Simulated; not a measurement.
# Pt4Co4F24, r2SCAN +U: a self-consistent calculation at fixed positions

Program: an electronic-structure code (development build), plane waves with its own PAW datasets. The cell is strained, with displaced atoms. It was generated, and needn't be a real material.

## Input

Lengths are in Å, energies in eV and positions fractional. Keys for the starting density, mixing and convergence are left out.

```yaml
crystal:
  lattice:
    - [7.588998, 4.288062, 0.022368]
    - [-5.039234, 5.706387, 4.471398]
    - [-0.00018, -2.834613, 4.447905]
  atoms:
    - { symbol: Pt, position: [0.009359, 0.969893, 0.023164] }
    - { symbol: Pt, position: [0.017133, 0.503779, 0.557913] }
    - { symbol: Pt, position: [0.480797, 0.237692, 0.776772] }
    - { symbol: Pt, position: [0.493861, 0.73943, 0.286742] }
    - { symbol: Co, position: [0.260124, 0.399236, 0.139971] }
    - { symbol: Co, position: [0.250396, 0.893831, 0.613844] }
    - { symbol: Co, position: [0.733158, 0.115755, 0.366334] }
    - { symbol: Co, position: [0.721623, 0.636215, 0.900454] }
    - { symbol: F, position: [0.112071, 0.362477, 0.311831] }
    - { symbol: F, position: [0.117696, 0.87812, 0.891784] }
    - { symbol: F, position: [0.639716, 0.106137, 0.658071] }
    - { symbol: F, position: [0.622858, 0.639133, 0.079078] }
    - { symbol: F, position: [0.451294, 0.350235, 0.43945] }
    - { symbol: F, position: [0.428441, 0.863078, 0.884749] }
    - { symbol: F, position: [0.950571, 0.129892, 0.665418] }
    - { symbol: F, position: [0.934992, 0.587602, 0.125239] }
    - { symbol: F, position: [0.328803, 0.10629, 0.686677] }
    - { symbol: F, position: [0.344308, 0.621913, 0.140688] }
    - { symbol: F, position: [0.828009, 0.343734, 0.397938] }
    - { symbol: F, position: [0.819189, 0.827801, 0.907131] }
    - { symbol: F, position: [0.402176, 0.371553, 0.868143] }
    - { symbol: F, position: [0.358851, 0.8633, 0.412763] }
    - { symbol: F, position: [0.878021, 0.1195, 0.101721] }
    - { symbol: F, position: [0.86107, 0.620424, 0.628608] }
    - { symbol: F, position: [0.076536, 0.403667, 0.878692] }
    - { symbol: F, position: [0.080405, 0.898307, 0.376561] }
    - { symbol: F, position: [0.586737, 0.204071, 0.086774] }
    - { symbol: F, position: [0.579872, 0.673135, 0.620724] }
    - { symbol: F, position: [0.16522, 0.148093, 0.07984] }
    - { symbol: F, position: [0.205024, 0.668345, 0.64324] }
    - { symbol: F, position: [0.670598, 0.40013, 0.894125] }
    - { symbol: F, position: [0.700724, 0.914907, 0.358395] }
kpoints:
  mp_grid: { grid: [2, 2, 4], shift: [0.5, 0.5, 0.0] }
magnetization:
  spin_polarized: false
scf:
  occupations: { method: fermi_dirac }
  lower_state_search: "off"
hamiltonian:
  pseudopotentials: { kind: paw }
  xc: r2scan
  hubbard:
    projectors: all-electron-ortho-atomic
    sites: [{ species: Co, l: d, u_eff: 2.8 }]
basis:
  ecutwfc: 500
```

## Result

- Free energy: -90063.6984 eV per cell, -2814.4906 eV per atom (its zero depends on the PAW datasets)
- Energy extrapolated to zero smearing: -90063.4941 eV per cell
- Valence electrons: 308
- k-points at the start of the run: 8
- Spin: not polarised

Electrons near each atom are the smooth valence density's integral over a sphere (radii in Å: Pt 1.40, Co 1.39, F 0.96). The spheres may overlap, only waves up to 11 Å⁻¹ are summed, and the values aren't ionic charges.

| Atom | Electrons |
|---|---|
| Pt 1 | 18.30 |
| Pt 2 | 17.14 |
| Pt 3 | 19.96 |
| Pt 4 | 18.45 |
| Co 5 | 17.22 |
| Co 6 | 18.58 |
| Co 7 | 17.10 |
| Co 8 | 19.81 |
| F 9 | 6.75 |
| F 10 | 7.04 |
| F 11 | 6.70 |
| F 12 | 7.21 |
| F 13 | 6.76 |
| F 14 | 6.73 |
| F 15 | 6.63 |
| F 16 | 6.66 |
| F 17 | 7.19 |
| F 18 | 7.17 |
| F 19 | 6.71 |
| F 20 | 6.87 |
| F 21 | 7.06 |
| F 22 | 6.89 |
| F 23 | 6.71 |
| F 24 | 6.72 |
| F 25 | 6.84 |
| F 26 | 6.91 |
| F 27 | 7.02 |
| F 28 | 6.95 |
| F 29 | 6.78 |
| F 30 | 6.75 |
| F 31 | 6.76 |
| F 32 | 6.79 |

Eigenvalues of the Hubbard occupation matrices (for one spin):

- Co 5 3d: 0.22 0.49 0.98 0.99 1.00
- Co 6 3d: 0.27 0.36 0.98 0.99 1.00
- Co 7 3d: 0.23 0.36 0.99 1.00 1.00
- Co 8 3d: 0.27 0.33 0.99 0.99 0.99

Long-wave Fourier components of the smooth valence density, as the integral over the cell of the density times exp(-iG·r), in electrons:

| h k l | d, Å | Re | Im |
|---|---|---|---|
| 0 1 0 | 8.683 | 1.11 | 4.95 |
| 1 0 0 | 8.299 | -5.58 | -2.96 |
| 1 -1 0 | 6.557 | 3.18 | -0.75 |
| 1 1 0 | 5.564 | 4.39 | -0.88 |
| 0 0 1 | 5.087 | 9.98 | 7.16 |
| 1 0 -1 | 4.928 | -1.55 | 8.86 |
| 1 -1 -1 | 4.548 | 2.13 | -4.26 |
| 0 1 1 | 4.457 | -11.6 | -2.26 |
| 0 2 0 | 4.342 | -3.66 | 2.25 |
| 0 1 -1 | 4.324 | -7.52 | -4.35 |
| 2 0 0 | 4.150 | -0.56 | -7.79 |
| 1 -2 0 | 4.134 | -5.52 | -15.9 |
| 1 1 -1 | 4.064 | -1.12 | 17.2 |
| 2 -1 0 | 4.007 | -8.25 | 5.39 |

This state isn't known to be the ground state. Spin polarisation was switched off, and a magnetic state may lie much lower.
